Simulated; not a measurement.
# Er2Rh4, PBE +U with spin-orbit coupling: a self-consistent calculation at fixed positions

Program: an electronic-structure code (development build), plane waves with its own PAW datasets. The cell is a known structure type with other elements put in, then strained and with its atoms displaced. It was generated, and needn't be a real material.

## Input

Lengths are in Å, energies in eV and positions fractional. Keys for the starting density, mixing and convergence are left out.

```yaml
crystal:
  lattice:
    - [-0.041887, 3.626226, 3.708092]
    - [3.49184, -0.141031, 3.807237]
    - [3.533871, 3.767402, -0.183062]
  atoms:
    - { symbol: Er, position: [0.017632, 0.977129, 0.997014] }
    - { symbol: Er, position: [0.261233, 0.248971, 0.22093] }
    - { symbol: Rh, position: [0.665912, 0.613762, 0.604431] }
    - { symbol: Rh, position: [0.123231, 0.622954, 0.621603] }
    - { symbol: Rh, position: [0.63657, 0.644505, 0.125126] }
    - { symbol: Rh, position: [0.641655, 0.147951, 0.630396] }
kpoints:
  mp_grid: { grid: [4, 4, 4], shift: [0.5, 0.0, 0.5] }
magnetization:
  noncollinear: true
  spin_orbit: true
scf:
  occupations: { method: gaussian, width: 0.2524 }
hamiltonian:
  pseudopotentials: { kind: paw_fr }
  xc: pbe
  hubbard:
    projectors: all-electron-ortho-atomic
    sites: [{ species: Rh, l: d, u_eff: 7.36 }]
basis:
  ecutwfc: 420
```

## Result

- Free energy: -49803.8156 eV per cell, -8300.6359 eV per atom (its zero depends on the PAW datasets)
- Energy extrapolated to zero smearing: -49803.3142 eV per cell
- Valence electrons: 112
- k-points at the start of the run: 32
- Spin: spinor wavefunctions, with every site's spin moment under 0.01 μB

Electrons near each atom are the smooth valence density's integral over a sphere (radii in Å: Er 1.40, Rh 1.40). The spheres may overlap, only waves up to 11 Å⁻¹ are summed, and the values aren't ionic charges.

| Atom | Electrons |
|---|---|
| Er 1 | 20.01 |
| Er 2 | 20.03 |
| Rh 3 | 16.69 |
| Rh 4 | 16.63 |
| Rh 5 | 16.60 |
| Rh 6 | 16.62 |

Eigenvalues of the Hubbard occupation matrices (spin and orbital together):

- Rh 3 4d: 0.68 0.68 0.81 0.81 0.90 0.90 0.92 0.92 0.93 0.93
- Rh 4 4d: 0.71 0.71 0.80 0.80 0.90 0.90 0.91 0.91 0.93 0.93
- Rh 5 4d: 0.75 0.75 0.80 0.80 0.90 0.90 0.91 0.91 0.92 0.92
- Rh 6 4d: 0.73 0.73 0.80 0.80 0.90 0.90 0.92 0.92 0.93 0.93

Long-wave Fourier components of the smooth valence density, as the integral over the cell of the density times exp(-iG·r), in electrons:

| h k l | d, Å | Re | Im |
|---|---|---|---|
| 0 0 1 | 4.415 | 0.40 | 1.17 |
| 0 1 0 | 4.348 | -2.82 | 3.27 |
| 1 0 0 | 4.213 | 1.56 | 3.64 |
| 1 1 1 | 4.148 | -6.72 | 3.16 |
| 1 1 0 | 3.840 | -2.00 | 1.68 |
| 1 0 1 | 3.760 | -2.82 | -3.15 |
| 0 1 1 | 3.533 | 6.60 | -0.42 |
| 0 1 -1 | 2.792 | 27.3 | 0.99 |
| 1 0 -1 | 2.630 | 25.0 | -8.48 |
| 2 1 1 | 2.592 | 25.5 | -3.81 |
| 1 -1 0 | 2.576 | 24.9 | -7.16 |
| 1 1 2 | 2.573 | 25.0 | 3.63 |
| 1 2 1 | 2.571 | 25.8 | 5.52 |
| 1 1 -1 | 2.356 | 20.6 | -24.2 |

A later search on this cell and these settings reached a lower state, so the state above isn't the ground state. An open f shell has many self-consistent states, and a run often ends in a higher one.
